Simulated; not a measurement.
# Te, r2SCAN: a self-consistent calculation at fixed positions

Program: an electronic-structure code (development build), plane waves with its own PAW datasets. The system is an isolated atom, molecule or cluster in a periodic box.

## Input

Lengths are in Å, energies in eV and positions fractional. Keys for the starting density, mixing and convergence are left out.

```yaml
crystal:
  lattice:
    - [10.346293, 0.0, 0.0]
    - [0.0, 10.346293, 0.0]
    - [0.0, 0.0, 10.346293]
  atoms:
    - { symbol: Te, position: [0.5, 0.5, 0.5], spin: 2.0 }
kpoints:
  mp_grid: { grid: [1, 1, 1], shift: [0.0, 0.0, 0.0] }
magnetization:
  spin_polarized: true
scf:
  occupations: { method: fermi_dirac }
hamiltonian:
  pseudopotentials: { kind: paw }
  xc: r2scan
basis:
  ecutwfc: 500
```

## Result

- Free energy: -6992.5566 eV per cell, -6992.5566 eV per atom (its zero depends on the PAW datasets)
- Energy extrapolated to zero smearing: -6992.5472 eV per cell
- Valence electrons: 16
- k-points at the start of the run: 1 (the crystal's symmetry wasn't imposed)
- Spin: collinear
- Total spin moment of the cell: about 2.0 μB

Electrons near each atom are the smooth valence density's integral over a sphere (radii in Å: Te 1.40). The spheres may overlap, only waves up to 11 Å⁻¹ are summed, and the values aren't ionic charges. The spin moments are the program's own, from other spheres that don't overlap.

| Atom | Electrons | Spin moment, μB |
|---|---|---|
| Te 1 | 13.82 | 2.00 |

Long-wave Fourier components of the smooth valence density, as its integral over the cell times exp(-iG·r), in electrons:

| h k l | d, Å | Re | Im |
|---|---|---|---|
| 0 0 1 | 10.346 | -15.1 | 0.00 |
| 0 1 0 | 10.346 | -15.1 | 0.00 |
| 1 0 0 | 10.346 | -15.1 | 0.00 |
| 0 1 1 | 7.316 | 14.4 | 0.00 |
| 0 1 -1 | 7.316 | 14.3 | 0.00 |
| 1 0 1 | 7.316 | 14.4 | 0.00 |
| 1 0 -1 | 7.316 | 14.2 | 0.00 |
| 1 1 0 | 7.316 | 14.3 | 0.00 |
| 1 -1 0 | 7.316 | 14.4 | 0.00 |
| 1 1 1 | 5.973 | -13.7 | 0.00 |
| 1 1 -1 | 5.973 | -13.4 | 0.00 |
| 1 -1 1 | 5.973 | -13.7 | 0.00 |
| 1 -1 -1 | 5.973 | -13.7 | 0.00 |
| 0 0 2 | 5.173 | 13.0 | 0.00 |

This state isn't known to be the ground state.
